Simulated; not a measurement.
# OsCa2N2, PBE: a self-consistent calculation at fixed positions

Program: an electronic-structure code (development build), plane waves with its own PAW datasets. The cell is a known structure type with other elements put in, at an estimated volume. It was generated, and needn't be a real material.

## Input

Lengths are in Å, energies in eV and positions fractional. Keys for the starting density, mixing and convergence are left out.

```yaml
crystal:
  lattice:
    - [0.0, 3.567602, 0.0]
    - [3.567602, 0.0, 0.0]
    - [1.783801, 1.783801, -6.089651]
  atoms:
    - { symbol: Os, position: [0.0, 0.0, 0.0] }
    - { symbol: Ca, position: [0.34681, 0.34681, 0.30638] }
    - { symbol: Ca, position: [0.65319, 0.65319, 0.69362] }
    - { symbol: "N", position: [0.14331, 0.14331, 0.71338] }
    - { symbol: "N", position: [0.85669, 0.85669, 0.28662] }
kpoints:
  mp_grid: { grid: [5, 5, 3], shift: [0.5, 0.5, 0.0] }
magnetization:
  spin_polarized: false
scf:
  occupations: { method: fermi_dirac }
  lower_state_search: "off"
hamiltonian:
  pseudopotentials: { kind: paw }
  xc: pbe
basis:
  ecutwfc: 420
```

## Result

- Free energy: -15788.5944 eV per cell, -3157.7189 eV per atom (its zero depends on the PAW datasets)
- Energy extrapolated to zero smearing: -15788.5529 eV per cell
- Valence electrons: 46
- k-points at the start of the run: 24
- Spin: not polarised

Electrons near each atom are the smooth valence density's integral over a sphere (radii in Å: Os 1.40, Ca 1.40, N 1.02). The spheres may overlap, only waves up to 11 Å⁻¹ are summed, and the values aren't ionic charges.

| Atom | Electrons |
|---|---|
| Os 1 | 15.80 |
| Ca 2 | 8.62 |
| Ca 3 | 8.62 |
| N 4 | 5.11 |
| N 5 | 5.11 |

Long-wave Fourier components of the smooth valence density, as its integral over the cell times exp(-iG·r), in electrons:

| h k l | d, Å | Re | Im |
|---|---|---|---|
| 0 0 1 | 6.090 | 5.95 | 0.00 |
| 0 1 0 | 3.424 | 7.68 | 0.00 |
| 0 1 1 | 3.424 | 7.68 | 0.00 |
| 1 0 0 | 3.424 | 7.68 | 0.00 |
| 1 0 1 | 3.424 | 7.68 | 0.00 |
| 0 0 2 | 3.045 | -5.56 | 0.00 |
| 0 1 2 | 2.680 | 12.2 | 0.00 |
| 0 1 -1 | 2.680 | 12.2 | 0.00 |
| 1 0 2 | 2.680 | 12.2 | 0.00 |
| 1 0 -1 | 2.680 | 12.2 | 0.00 |
| 1 1 1 | 2.523 | 22.8 | 0.00 |
| 1 -1 0 | 2.523 | 22.8 | 0.00 |
| 1 1 0 | 2.331 | 2.11 | 0.00 |
| 1 1 2 | 2.331 | 2.11 | 0.00 |

This state isn't known to be the ground state.
